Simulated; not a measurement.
# K2CaAlO6, PBE: a self-consistent calculation at fixed positions

Program: an electronic-structure code (development build), plane waves with its own PAW datasets. The cell is a known structure type with other elements put in, at an estimated volume. It was generated, and needn't be a real material.

## Input

Lengths are in Å, energies in eV and positions fractional. Keys for the starting density, mixing and convergence are left out.

```yaml
crystal:
  lattice:
    - [0.0, 4.214631, 4.214631]
    - [4.214631, 0.0, 4.214631]
    - [4.214631, 4.214631, 0.0]
  atoms:
    - { symbol: K, position: [0.25, 0.25, 0.25] }
    - { symbol: K, position: [0.75, 0.75, 0.75] }
    - { symbol: Ca, position: [0.0, 0.0, 0.0] }
    - { symbol: Al, position: [0.5, 0.5, 0.5] }
    - { symbol: O, position: [0.72814, 0.27186, 0.27186] }
    - { symbol: O, position: [0.27186, 0.72814, 0.27186] }
    - { symbol: O, position: [0.27186, 0.72814, 0.72814] }
    - { symbol: O, position: [0.72814, 0.27186, 0.72814] }
    - { symbol: O, position: [0.27186, 0.27186, 0.72814] }
    - { symbol: O, position: [0.72814, 0.72814, 0.27186] }
kpoints:
  mp_grid: { grid: [4, 4, 4], shift: [0.0, 0.0, 0.0] }
magnetization:
  spin_polarized: false
scf:
  occupations: { method: fermi_dirac }
  lower_state_search: "off"
hamiltonian:
  pseudopotentials: { kind: paw }
  xc: pbe
basis:
  ecutwfc: 420
```

## Result

- Free energy: -8833.2330 eV per cell, -883.3233 eV per atom (its zero depends on the PAW datasets)
- Energy extrapolated to zero smearing: -8833.0115 eV per cell
- Valence electrons: 67
- k-points at the start of the run: 8
- Spin: not polarised

Electrons near each atom are the smooth valence density's integral over a sphere (radii in Å: K 1.40, Ca 1.40, Al 1.40, O 0.95). The spheres may overlap, only waves up to 11 Å⁻¹ are summed, and the values aren't ionic charges.

| Atom | Electrons |
|---|---|
| K 1 | 7.84 |
| K 2 | 7.84 |
| Ca 3 | 8.74 |
| Al 4 | 3.63 |
| O 5 | 5.47 |
| O 6 | 5.47 |
| O 7 | 5.47 |
| O 8 | 5.47 |
| O 9 | 5.47 |
| O 10 | 5.47 |

Long-wave Fourier components of the smooth valence density, as its integral over the cell times exp(-iG·r), in electrons:

| h k l | d, Å | Re | Im |
|---|---|---|---|
| 0 0 1 | 4.867 | 1.71 | 0.00 |
| 0 1 0 | 4.867 | 1.71 | 0.00 |
| 1 0 0 | 4.867 | 1.71 | 0.00 |
| 1 1 1 | 4.867 | 1.71 | 0.00 |
| 0 1 1 | 4.215 | 6.28 | 0.00 |
| 1 0 1 | 4.215 | 6.28 | 0.00 |
| 1 1 0 | 4.215 | 6.28 | 0.00 |
| 1 2 1 | 2.980 | 7.99 | 0.00 |
| 2 1 1 | 2.980 | 7.99 | 0.00 |
| 0 1 -1 | 2.980 | 7.99 | 0.00 |
| 1 0 -1 | 2.980 | 7.99 | 0.00 |
| 1 1 2 | 2.980 | 7.99 | 0.00 |
| 1 -1 0 | 2.980 | 7.99 | 0.00 |
| 0 1 2 | 2.542 | 5.69 | 0.00 |

This state isn't known to be the ground state.
